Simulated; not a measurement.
# Gd2, PBE: a self-consistent calculation at fixed positions

Program: an electronic-structure code (development build), plane waves with its own PAW datasets. The cell matches entry 9008498 of the Crystallography Open Database, at 1.007 times its volume per atom.

## Input

Lengths are in Å, energies in eV and positions fractional. Keys for the starting density, mixing and convergence are left out.

```yaml
crystal:
  lattice:
    - [3.63753592, 0.0, 0.0]
    - [-1.81876796, 3.15020233, 0.0]
    - [0.0, 0.0, 5.80963301]
  atoms:
    - { symbol: Gd, position: [0.33333, 0.66667, 0.25] }
    - { symbol: Gd, position: [0.66666, 0.33333, 0.75] }
kpoints:
  mp_grid: { grid: [6, 6, 3], shift: [0.0, 0.0, 0.5] }
magnetization:
  spin_polarized: true
scf:
  occupations: { method: fermi_dirac }
hamiltonian:
  pseudopotentials: { kind: paw }
  xc: pbe
basis:
  ecutwfc: 420
```

## Result

- Free energy: -18664.5145 eV per cell, -9332.2573 eV per atom (its zero depends on the PAW datasets)
- Energy extrapolated to zero smearing: -18664.4501 eV per cell
- Valence electrons: 36
- k-points at the start of the run: 56 (the crystal's symmetry wasn't imposed)
- Spin: collinear
- Total spin moment of the cell: about 0.0 μB

Electrons near each atom are the smooth valence density's integral over a sphere (radii in Å: Gd 1.40). The spheres may overlap, only waves up to 11 Å⁻¹ are summed, and the values aren't ionic charges. The spin moments are the program's own, from other spheres that don't overlap.

| Atom | Electrons | Spin moment, μB |
|---|---|---|
| Gd 1 | 15.73 | -7.23 |
| Gd 2 | 15.73 | 7.23 |

Long-wave Fourier components of the smooth valence density, as its integral over the cell times exp(-iG·r), in electrons:

| h k l | d, Å | Re | Im |
|---|---|---|---|
| 0 1 0 | 3.150 | -10.8 | 0.00 |
| 1 0 0 | 3.150 | -10.8 | 0.00 |
| 1 -1 0 | 3.150 | -10.8 | 0.00 |
| 0 0 2 | 2.905 | -20.1 | 0.00 |
| 0 1 1 | 2.769 | 16.7 | 0.00 |
| 0 1 -1 | 2.769 | -16.7 | 0.00 |
| 1 0 1 | 2.769 | -16.7 | 0.00 |
| 1 0 -1 | 2.769 | 16.7 | 0.00 |
| 1 -1 1 | 2.769 | 16.7 | 0.00 |
| 1 -1 -1 | 2.769 | -16.7 | 0.00 |
| 0 1 2 | 2.135 | 7.28 | 0.00 |
| 0 1 -2 | 2.135 | 7.28 | 0.00 |
| 1 0 2 | 2.135 | 7.28 | 0.00 |
| 1 0 -2 | 2.135 | 7.28 | 0.00 |

This state isn't known to be the ground state.
